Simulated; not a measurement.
# Dy2Cs2Se6Zn2, PBE: a self-consistent calculation at fixed positions

Program: an electronic-structure code (development build), plane waves with its own PAW datasets. The cell matches entry 4317672 of the Crystallography Open Database, at 1.035 times its volume per atom.

## Input

Lengths are in Å, energies in eV and positions fractional. Keys for the starting density, mixing and convergence are left out.

```yaml
crystal:
  lattice:
    - [4.176239, 0.0, 0.0]
    - [2.08812, -7.975239, 0.0]
    - [0.0, 0.0, -11.036957]
  atoms:
    - { symbol: Dy, position: [0.0, 0.0, 0.0] }
    - { symbol: Dy, position: [0.0, 0.0, 0.5] }
    - { symbol: Cs, position: [0.74096, 0.51808, 0.75] }
    - { symbol: Cs, position: [0.25904, 0.48192, 0.25] }
    - { symbol: Se, position: [0.38134, 0.23732, 0.94178] }
    - { symbol: Se, position: [0.61866, 0.76268, 0.44178] }
    - { symbol: Se, position: [0.61866, 0.76268, 0.05822] }
    - { symbol: Se, position: [0.38134, 0.23732, 0.55822] }
    - { symbol: Se, position: [0.05468, 0.89064, 0.75] }
    - { symbol: Se, position: [0.94532, 0.10936, 0.25] }
    - { symbol: Zn, position: [0.4601, 0.0798, 0.75] }
    - { symbol: Zn, position: [0.5399, 0.9202, 0.25] }
kpoints:
  mp_grid: { grid: [5, 3, 2], shift: [0.5, 0.5, 0.5] }
magnetization:
  spin_polarized: false
scf:
  occupations: { method: fermi_dirac }
  lower_state_search: "off"
hamiltonian:
  pseudopotentials: { kind: paw }
  xc: pbe
basis:
  ecutwfc: 420
```

## Result

- Free energy: -72013.8150 eV per cell, -6001.1513 eV per atom (its zero depends on the PAW datasets)
- Energy extrapolated to zero smearing: -72013.0209 eV per cell
- Valence electrons: 178
- k-points at the start of the run: 8
- Spin: not polarised

Electrons near each atom are the smooth valence density's integral over a sphere (radii in Å: Dy 1.40, Cs 1.40, Se 1.40, Zn 1.40). The spheres may overlap, only waves up to 11 Å⁻¹ are summed, and the values aren't ionic charges.

| Atom | Electrons |
|---|---|
| Dy 1 | 17.80 |
| Dy 2 | 17.80 |
| Cs 3 | 6.70 |
| Cs 4 | 6.70 |
| Se 5 | 15.05 |
| Se 6 | 15.05 |
| Se 7 | 15.05 |
| Se 8 | 15.05 |
| Se 9 | 15.11 |
| Se 10 | 15.11 |
| Zn 11 | 11.29 |
| Zn 12 | 11.29 |

Long-wave Fourier components of the smooth valence density, as its integral over the cell times exp(-iG·r), in electrons:

| h k l | d, Å | Re | Im |
|---|---|---|---|
| 0 1 0 | 7.975 | 69.7 | 0.00 |
| 0 1 1 | 6.464 | 11.3 | 0.00 |
| 0 1 -1 | 6.464 | -11.3 | 0.00 |
| 0 0 2 | 5.519 | 14.3 | 0.00 |
| 0 1 2 | 4.538 | 7.11 | 0.00 |
| 0 1 -2 | 4.538 | 7.11 | 0.00 |
| 1 0 0 | 4.040 | -2.70 | 0.00 |
| 1 1 0 | 4.040 | -2.70 | 0.00 |
| 0 2 0 | 3.988 | 3.71 | 0.00 |
| 1 0 1 | 3.794 | 16.4 | 0.00 |
| 1 0 -1 | 3.794 | -16.4 | 0.00 |
| 1 1 1 | 3.794 | -16.4 | 0.00 |
| 1 1 -1 | 3.794 | 16.4 | 0.00 |
| 0 2 1 | 3.750 | -3.84 | 0.00 |

This state isn't known to be the ground state.
